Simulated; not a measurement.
# AuCr2, PBE with spin-orbit coupling: a self-consistent calculation at fixed positions

Program: an electronic-structure code (development build), plane waves with its own PAW datasets. The cell is a known structure type with other elements put in, at an estimated volume. It was generated, and needn't be a real material.

## Input

Lengths are in Å, energies in eV and positions fractional. Keys for the starting density, mixing and convergence are left out.

```yaml
crystal:
  lattice:
    - [0.0, 2.801885, 2.801885]
    - [2.801885, 0.0, 2.801885]
    - [2.801885, 2.801885, 0.0]
  atoms:
    - { symbol: Au, position: [0.0, 0.0, 0.0] }
    - { symbol: Cr, position: [0.25, 0.25, 0.25], spin: 2.95, spin_axis: [0.0, 0.0, 1.0] }
    - { symbol: Cr, position: [0.75, 0.75, 0.75], spin: 2.95, spin_axis: [0.86603, 0.0, -0.5] }
kpoints:
  mp_grid: { grid: [6, 6, 6], shift: [0.0, 0.0, 0.0] }
magnetization:
  noncollinear: true
  spin_orbit: true
scf:
  occupations: { method: fermi_dirac }
hamiltonian:
  pseudopotentials: { kind: paw_fr }
  xc: pbe
basis:
  ecutwfc: 420
```

## Result

The moments were held by a constraint that the input above leaves out: spin_locking {"lock_directions": true}.

- Free energy: -19938.7317 eV per cell, -6646.2439 eV per atom (its zero depends on the PAW datasets)
- Energy extrapolated to zero smearing: -19938.6607 eV per cell
- Valence electrons: 47
- k-points at the start of the run: 126
- Spin: spinor wavefunctions
- Total spin moment of the cell: about (2.5, 0.0, 1.4) μB

Electrons near each atom are the smooth valence density's integral over a sphere (radii in Å: Au 1.40, Cr 1.40). The spheres may overlap, only waves up to 11 Å⁻¹ are summed, and the values aren't ionic charges. The spin moments are the program's own, under a smooth weight round each atom that overlaps its neighbours', so an atom can show some of a neighbour's spin and they needn't add up to the total.

| Atom | Electrons | Spin moment (x, y, z), μB |
|---|---|---|
| Au 1 | 18.65 | 0.15, 0.00, 0.09 |
| Cr 2 | 13.80 | 0.03, 0.00, 2.38 |
| Cr 3 | 13.80 | 2.07, 0.00, -1.17 |

Long-wave Fourier components of the smooth valence density, as its integral over the cell times exp(-iG·r), in electrons:

| h k l | d, Å | Re | Im |
|---|---|---|---|
| 0 0 1 | 3.235 | 12.4 | 0.00 |
| 0 1 0 | 3.235 | 12.4 | 0.00 |
| 1 0 0 | 3.235 | 12.4 | 0.00 |
| 1 1 1 | 3.235 | 12.4 | 0.00 |
| 0 1 1 | 2.802 | -6.99 | 0.00 |
| 1 0 1 | 2.802 | -6.99 | 0.00 |
| 1 1 0 | 2.802 | -6.99 | 0.00 |
| 0 1 -1 | 1.981 | 20.0 | 0.00 |
| 1 0 -1 | 1.981 | 20.0 | 0.00 |
| 1 1 2 | 1.981 | 20.0 | 0.00 |
| 1 2 1 | 1.981 | 20.0 | 0.00 |
| 1 -1 0 | 1.981 | 20.0 | 0.00 |
| 2 1 1 | 1.981 | 20.0 | 0.00 |
| 0 1 2 | 1.690 | 4.91 | 0.00 |
